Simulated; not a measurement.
# Pd4K2O5F, PBE: a self-consistent calculation at fixed positions

Program: an electronic-structure code (development build), plane waves with its own PAW datasets. The cell is a crystal's, with a point defect. It was generated, and needn't be a real material.

## Input

Lengths are in Å, energies in eV and positions fractional. Keys for the starting density, mixing and convergence are left out.

```yaml
crystal:
  lattice:
    - [3.131194, -5.384919, 0.02514]
    - [-3.069351, 1.800756, 6.326943]
    - [-3.055564, -5.341254, -0.010404]
  atoms:
    - { symbol: Pd, position: [0.492904, 0.001944, 0.005087], spin: 1.0 }
    - { symbol: Pd, position: [0.008571, 0.004173, 0.503923], spin: 1.0 }
    - { symbol: Pd, position: [0.500721, 0.012448, 0.483751], spin: 1.0 }
    - { symbol: Pd, position: [0.987009, 0.998253, 0.015809], spin: 1.0 }
    - { symbol: K, position: [0.34083, 0.504397, 0.833207] }
    - { symbol: K, position: [0.671718, 0.503595, 0.160411] }
    - { symbol: O, position: [0.243235, 0.858042, 0.88912] }
    - { symbol: F, position: [0.732761, 0.855493, 0.883679] }
    - { symbol: O, position: [0.72518, 0.847506, 0.392525] }
    - { symbol: O, position: [0.75883, 0.152446, 0.126376] }
    - { symbol: O, position: [0.296376, 0.161046, 0.579963] }
    - { symbol: O, position: [0.274113, 0.151447, 0.113692] }
kpoints:
  mp_grid: { grid: [4, 3, 4], shift: [0.5, 0.0, 0.5] }
magnetization:
  spin_polarized: true
scf:
  occupations: { method: cold, width: 0.1055 }
hamiltonian:
  pseudopotentials: { kind: paw }
  xc: pbe
total_charge: -2
basis:
  ecutwfc: 420
```

## Result

- Free energy: -34587.5173 eV per cell, -2882.2931 eV per atom (its zero depends on the PAW datasets)
- Energy extrapolated to zero smearing: -34587.5158 eV per cell
- Valence electrons: 129
- k-points at the start of the run: 24
- Spin: collinear
- Total spin moment of the cell: about 1.8 μB

Electrons near each atom are the smooth valence density's integral over a sphere (radii in Å: Pd 1.40, K 1.40, O 0.95, F 0.96). The spheres may overlap, only waves up to 11 Å⁻¹ are summed, and the values aren't ionic charges. The spin moments are the program's own, from other spheres that don't overlap.

| Atom | Electrons | Spin moment, μB |
|---|---|---|
| Pd 1 | 17.86 | 0.05 |
| Pd 2 | 17.71 | 0.02 |
| Pd 3 | 17.95 | 0.03 |
| Pd 4 | 17.88 | 0.88 |
| K 5 | 7.89 | 0.01 |
| K 6 | 7.91 | 0.01 |
| O 7 | 5.69 | 0.09 |
| F 8 | 6.82 | 0.04 |
| O 9 | 5.68 | 0.13 |
| O 10 | 5.76 | 0.08 |
| O 11 | 5.74 | 0.07 |
| O 12 | 5.69 | 0.14 |

Long-wave Fourier components of the smooth valence density, as its integral over the cell times exp(-iG·r), in electrons:

| h k l | d, Å | Re | Im |
|---|---|---|---|
| 0 1 0 | 6.347 | 70.0 | -1.14 |
| 1 -1 0 | 5.172 | 14.7 | -1.35 |
| 1 0 1 | 5.165 | 13.5 | 2.51 |
| 0 0 1 | 5.141 | 15.0 | -3.54 |
| 1 0 0 | 4.714 | -10.3 | 1.16 |
| 1 -1 1 | 4.667 | -9.12 | 3.32 |
| 0 1 1 | 4.631 | -8.99 | -0.51 |
| 1 1 1 | 3.565 | 3.09 | 1.08 |
| 0 1 -1 | 3.564 | 5.14 | 5.27 |
| 1 -2 0 | 3.549 | 4.90 | -2.73 |
| 0 2 0 | 3.173 | 48.9 | -1.60 |
| 1 1 0 | 3.127 | -4.25 | 1.78 |
| 2 -1 1 | 3.114 | 0.83 | 0.49 |
| 1 -2 1 | 3.101 | -3.12 | 2.69 |

This state isn't known to be the ground state.
